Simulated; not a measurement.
# Sc2Ru2, a composed functional: a self-consistent calculation at fixed positions

Program: an electronic-structure code (development build), plane waves with its own PAW datasets. The cell is disordered. It was generated, and needn't be a real material.

## Input

Lengths are in Å, energies in eV and positions fractional. Keys for the starting density, mixing and convergence are left out.

```yaml
crystal:
  lattice:
    - [4.185326, 0.228365, 1.643392]
    - [-0.013351, 4.581239, -0.334072]
    - [-0.265966, 0.306856, 3.608172]
  atoms:
    - { symbol: Sc, position: [0.732392, 0.299517, 0.587502] }
    - { symbol: Sc, position: [0.238226, 0.934088, 0.327489] }
    - { symbol: Ru, position: [0.155564, 0.400445, 0.933495] }
    - { symbol: Ru, position: [0.81502, 0.832496, 0.981056] }
kpoints:
  mp_grid: { grid: [4, 4, 5], shift: [0.5, 0.5, 0.0] }
magnetization:
  spin_polarized: false
scf:
  occupations: { method: cold, width: 0.0743 }
  lower_state_search: "off"
hamiltonian:
  pseudopotentials: { kind: paw }
  xc:
    exchange: { pbe: { weight: 1.0, kappa: 0.93, mu: 0.1852 } }
    correlation: pbe
basis:
  ecutwfc: 420
```

## Result

- Free energy: -15964.8778 eV per cell, -3991.2195 eV per atom (its zero depends on the PAW datasets)
- Energy extrapolated to zero smearing: -15964.8773 eV per cell
- Valence electrons: 54
- k-points at the start of the run: 40
- Spin: not polarised

Electrons near each atom are the smooth valence density's integral over a sphere (radii in Å: Sc 1.40, Ru 1.40). The spheres may overlap, only waves up to 11 Å⁻¹ are summed, and the values aren't ionic charges.

| Atom | Electrons |
|---|---|
| Sc 1 | 9.89 |
| Sc 2 | 9.89 |
| Ru 3 | 15.29 |
| Ru 4 | 15.29 |

Long-wave Fourier components of the smooth valence density, as its integral over the cell times exp(-iG·r), in electrons:

| h k l | d, Å | Re | Im |
|---|---|---|---|
| 0 1 0 | 4.592 | 1.15 | -1.05 |
| 1 0 0 | 4.296 | 11.6 | 1.08 |
| 0 0 1 | 3.465 | 11.4 | 3.14 |
| 1 0 1 | 3.205 | 2.61 | 1.00 |
| 1 1 0 | 3.167 | -6.00 | 4.43 |
| 1 -1 0 | 3.108 | 2.20 | 2.34 |
| 0 1 1 | 2.774 | 3.05 | -1.54 |
| 0 1 -1 | 2.758 | -9.37 | 14.6 |
| 1 1 1 | 2.653 | -24.2 | 9.45 |
| 1 -1 1 | 2.604 | 6.72 | 13.0 |
| 1 0 -1 | 2.373 | 12.4 | -2.20 |
| 0 2 0 | 2.296 | -2.07 | 19.5 |
| 2 0 0 | 2.148 | -15.4 | -2.88 |
| 2 0 1 | 2.133 | 1.04 | 0.50 |

This state isn't known to be the ground state.
